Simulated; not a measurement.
# Pt4Si4Gd2, PBE: a self-consistent calculation at fixed positions

Program: an electronic-structure code (development build), plane waves with its own PAW datasets. The cell is strained, with displaced atoms. It was generated, and needn't be a real material.

## Input

Lengths are in Å, energies in eV and positions fractional. Keys for the starting density, mixing and convergence are left out.

```yaml
crystal:
  lattice:
    - [4.198015, 0.047382, 0.083705]
    - [0.047382, 4.361637, 0.042248]
    - [0.196366, 0.099111, 9.730496]
  atoms:
    - { symbol: Pt, position: [0.976956, 0.030379, 0.987526] }
    - { symbol: Pt, position: [0.50589, 0.552313, 0.995578] }
    - { symbol: Si, position: [0.011171, 0.955884, 0.505333] }
    - { symbol: Si, position: [0.50152, 0.503837, 0.481817] }
    - { symbol: Pt, position: [0.043854, 0.511103, 0.39243] }
    - { symbol: Pt, position: [0.495205, 0.004168, 0.623303] }
    - { symbol: Si, position: [0.985771, 0.515972, 0.147011] }
    - { symbol: Si, position: [0.480352, 0.982718, 0.874039] }
    - { symbol: Gd, position: [0.016563, 0.556024, 0.734816], spin: 7.0 }
    - { symbol: Gd, position: [0.493968, 0.018149, 0.270895], spin: -7.0 }
kpoints:
  mp_grid: { grid: [4, 4, 2], shift: [0.5, 0.0, 0.0] }
magnetization:
  spin_polarized: true
scf:
  occupations: { method: methfessel_paxton, width: 0.2338 }
hamiltonian:
  pseudopotentials: { kind: paw }
  xc: pbe
basis:
  ecutwfc: 420
```

## Result

- Free energy: -71308.4991 eV per cell, -7130.8499 eV per atom (its zero depends on the PAW datasets)
- Energy extrapolated to zero smearing: -71308.4936 eV per cell
- Valence electrons: 124
- k-points at the start of the run: 16
- Spin: collinear
- Total spin moment of the cell: about 0.1 μB

Electrons near each atom are the smooth valence density's integral over a sphere (radii in Å: Pt 1.40, Si 1.40, Gd 1.40). The spheres may overlap, only waves up to 11 Å⁻¹ are summed, and the values aren't ionic charges. The spin moments are the program's own, from other spheres that don't overlap.

| Atom | Electrons | Spin moment, μB |
|---|---|---|
| Pt 1 | 17.10 | 0.02 |
| Pt 2 | 17.15 | 0.02 |
| Si 3 | 3.98 | 0.00 |
| Si 4 | 4.07 | 0.00 |
| Pt 5 | 17.61 | 0.00 |
| Pt 6 | 17.31 | 0.00 |
| Si 7 | 3.48 | 0.01 |
| Si 8 | 4.08 | 0.00 |
| Gd 9 | 15.72 | 6.92 |
| Gd 10 | 15.72 | -6.94 |

Long-wave Fourier components of the smooth valence density, as its integral over the cell times exp(-iG·r), in electrons:

| h k l | d, Å | Re | Im |
|---|---|---|---|
| 0 0 1 | 9.723 | 2.34 | 2.58 |
| 0 0 2 | 4.862 | 9.29 | 4.25 |
| 0 1 0 | 4.360 | 1.20 | 6.74 |
| 1 0 0 | 4.195 | -0.73 | -3.78 |
| 0 1 1 | 4.007 | -3.94 | -2.10 |
| 0 1 -1 | 3.950 | 5.93 | 3.66 |
| 1 0 1 | 3.909 | -1.37 | 11.6 |
| 1 0 -1 | 3.797 | 0.64 | -0.14 |
| 0 1 2 | 3.277 | -2.00 | -15.3 |
| 0 0 3 | 3.241 | 38.6 | 1.50 |
| 1 0 2 | 3.240 | 4.16 | 18.5 |
| 0 1 -2 | 3.215 | -2.19 | 14.2 |
| 1 0 -2 | 3.115 | -1.06 | -12.7 |
| 1 1 0 | 3.056 | -19.9 | 4.63 |

This state isn't known to be the ground state.
